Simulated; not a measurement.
# Sr2H2I2, PBE0: a self-consistent calculation at fixed positions

Program: an electronic-structure code (development build), plane waves with its own PAW datasets. The cell matches entry 9009184 of the Crystallography Open Database, at 0.984 times its volume per atom.

## Input

Lengths are in Å, energies in eV and positions fractional. Keys for the starting density, mixing and convergence are left out.

```yaml
crystal:
  lattice:
    - [4.34703128, 0.0, 0.0]
    - [0.0, 4.34703128, 0.0]
    - [0.0, 0.0, 8.40366377]
  atoms:
    - { symbol: Sr, position: [0.0, 0.5, 0.2] }
    - { symbol: Sr, position: [0.5, 0.0, 0.8] }
    - { symbol: H, position: [0.0, 0.0, 0.0] }
    - { symbol: H, position: [0.5, 0.5, 0.0] }
    - { symbol: I, position: [0.0, 0.5, 0.7] }
    - { symbol: I, position: [0.5, 0.0, 0.3] }
kpoints:
  mp_grid: { grid: [3, 3, 1], shift: [0, 0, 0] }
magnetization:
  spin_polarized: false
scf:
  occupations: { method: cold, width: 0.0213 }
hamiltonian:
  pseudopotentials: { kind: paw }
  xc: pbe0
basis:
  ecutwfc: 420
```

## Result

The hybrid ran on the mesh above. Its free energy and density were then corrected to a 4×4×2 mesh, by adding the change that a PBE run showed between the two meshes.

- Free energy: -22164.9003 eV per cell, -3694.1501 eV per atom (its zero depends on the PAW datasets)
- Valence electrons: 56
- k-points at the start of the run: 3
- Spin: not polarised

Electrons near each atom are the smooth valence density's integral over a sphere (radii in Å: Sr 1.40, H 0.66, I 1.40). The spheres may overlap, only waves up to 11 Å⁻¹ are summed, and the values aren't ionic charges.

| Atom | Electrons |
|---|---|
| Sr 1 | 7.98 |
| Sr 2 | 7.98 |
| H 3 | 0.61 |
| H 4 | 0.61 |
| I 5 | 15.22 |
| I 6 | 15.22 |

Long-wave Fourier components of the smooth valence density, as its integral over the cell times exp(-iG·r), in electrons:

| h k l | d, Å | Re | Im |
|---|---|---|---|
| 0 0 1 | 8.404 | -2.21 | 0.00 |
| 0 0 2 | 4.202 | -28.9 | 0.00 |
| 0 1 1 | 3.861 | 0.00 | -12.0 |
| 0 1 -1 | 3.861 | 0.00 | 12.0 |
| 1 0 1 | 3.861 | 0.00 | 12.0 |
| 1 0 -1 | 3.861 | 0.00 | -12.0 |
| 1 1 0 | 3.074 | -28.5 | 0.00 |
| 1 -1 0 | 3.074 | -28.5 | 0.00 |
| 0 1 2 | 3.021 | 0.00 | 17.5 |
| 0 1 -2 | 3.021 | 0.00 | -17.5 |
| 1 0 2 | 3.021 | 0.00 | -17.5 |
| 1 0 -2 | 3.021 | 0.00 | 17.5 |
| 1 1 1 | 2.887 | 4.90 | 0.00 |
| 1 1 -1 | 2.887 | 4.90 | 0.00 |

This state isn't known to be the ground state.
